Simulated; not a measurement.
# O8Nb2Ga2Cu4Ni2Ge2S8, r2SCAN: a self-consistent calculation at fixed positions

Program: an electronic-structure code (development build), plane waves with its own PAW datasets. The cell is a stack of two films. It was generated, and needn't be a real material.

## Input

Lengths are in Å, energies in eV and positions fractional. Keys for the starting density, mixing and convergence are left out.

```yaml
crystal:
  lattice:
    - [6.812444, 0.174351, -0.196968]
    - [2.006603, -5.440021, -0.141852]
    - [-0.391293, 0.185025, 13.157252]
  atoms:
    - { symbol: O, position: [0.103646, 0.026646, 0.197083] }
    - { symbol: O, position: [0.121949, 0.521772, 0.104056] }
    - { symbol: O, position: [0.478113, 0.244355, 0.23614] }
    - { symbol: O, position: [0.74955, 0.298307, 0.076104] }
    - { symbol: Nb, position: [0.380331, 0.966152, 0.187942] }
    - { symbol: Nb, position: [0.840809, 0.581077, 0.125717] }
    - { symbol: O, position: [0.830938, 0.427957, 0.275156] }
    - { symbol: O, position: [0.399415, 0.112056, 0.04145] }
    - { symbol: O, position: [0.750687, 0.873859, 0.183344] }
    - { symbol: O, position: [0.470102, 0.657152, 0.140659] }
    - { symbol: Ga, position: [0.808179, 0.129989, 0.220795] }
    - { symbol: Ga, position: [0.417901, 0.416874, 0.097996] }
    - { symbol: Cu, position: [0.3731, 0.133826, 0.575455] }
    - { symbol: Cu, position: [0.788127, 0.920368, 0.891935] }
    - { symbol: Cu, position: [0.17116, 0.721812, 0.417495] }
    - { symbol: Cu, position: [0.589959, 0.531839, 0.732908] }
    - { symbol: Ni, position: [0.983022, 0.829947, 0.655395] }
    - { symbol: Ni, position: [0.389231, 0.624481, 0.968755] }
    - { symbol: Ge, position: [0.787094, 0.426855, 0.497558] }
    - { symbol: Ge, position: [0.182933, 0.231363, 0.815959] }
    - { symbol: S, position: [0.878882, 0.136582, 0.389401] }
    - { symbol: S, position: [0.282574, 0.937854, 0.702984] }
    - { symbol: S, position: [0.677778, 0.23821, 0.61208] }
    - { symbol: S, position: [0.082433, 0.035634, 0.928491] }
    - { symbol: S, position: [0.067346, 0.531408, 0.534672] }
    - { symbol: S, position: [0.474616, 0.322762, 0.847951] }
    - { symbol: S, position: [0.491542, 0.820052, 0.464077] }
    - { symbol: S, position: [0.892918, 0.609953, 0.775037] }
kpoints:
  mp_grid: { grid: [3, 4, 2], shift: [0.0, 0.5, 0.0] }
magnetization:
  spin_polarized: false
scf:
  occupations: { method: fermi_dirac, width: 0.0311 }
  lower_state_search: "off"
hamiltonian:
  pseudopotentials: { kind: paw }
  xc: r2scan
basis:
  ecutwfc: 500
```

## Result

- Free energy: -75322.6590 eV per cell, -2690.0950 eV per atom (its zero depends on the PAW datasets)
- Energy extrapolated to zero smearing: -75322.6248 eV per cell
- Valence electrons: 288
- k-points at the start of the run: 12
- Spin: not polarised

Electrons near each atom are the smooth valence density's integral over a sphere (radii in Å: O 0.95, Nb 1.40, Ga 1.40, Cu 1.40, Ni 1.38, Ge 1.40, S 1.32). The spheres may overlap, only waves up to 11 Å⁻¹ are summed, and the values aren't ionic charges.

| Atom | Electrons |
|---|---|
| O 1 | 5.78 |
| O 2 | 5.74 |
| O 3 | 5.71 |
| O 4 | 5.70 |
| Nb 5 | 12.07 |
| Nb 6 | 12.03 |
| O 7 | 5.61 |
| O 8 | 5.60 |
| O 9 | 6.02 |
| O 10 | 6.07 |
| Ga 11 | 13.40 |
| Ga 12 | 13.92 |
| Cu 13 | 18.54 |
| Cu 14 | 18.26 |
| Cu 15 | 18.28 |
| Cu 16 | 18.58 |
| Ni 17 | 17.45 |
| Ni 18 | 17.49 |
| Ge 19 | 13.29 |
| Ge 20 | 13.27 |
| S 21 | 5.49 |
| S 22 | 5.46 |
| S 23 | 5.44 |
| S 24 | 5.33 |
| S 25 | 5.49 |
| S 26 | 5.42 |
| S 27 | 5.24 |
| S 28 | 5.36 |

Long-wave Fourier components of the smooth valence density, as its integral over the cell times exp(-iG·r), in electrons:

| h k l | d, Å | Re | Im |
|---|---|---|---|
| 0 0 1 | 13.136 | 16.2 | 3.00 |
| 0 0 2 | 6.568 | -3.00 | -36.7 |
| 1 0 0 | 6.447 | -12.1 | 1.33 |
| 1 0 -1 | 5.894 | -26.7 | 4.04 |
| 1 0 1 | 5.686 | -19.5 | 2.88 |
| 0 1 0 | 5.488 | -4.79 | 5.24 |
| 0 1 -1 | 5.120 | 1.54 | -0.73 |
| 1 1 0 | 5.054 | 23.4 | 9.07 |
| 0 1 1 | 5.009 | -13.1 | -1.36 |
| 1 1 -1 | 4.821 | 6.90 | 18.7 |
| 1 0 -2 | 4.708 | -10.5 | -43.6 |
| 1 1 1 | 4.619 | -0.51 | -1.90 |
| 1 0 2 | 4.500 | -7.15 | -5.01 |
| 0 0 3 | 4.379 | -36.5 | -0.67 |

This state isn't known to be the ground state.
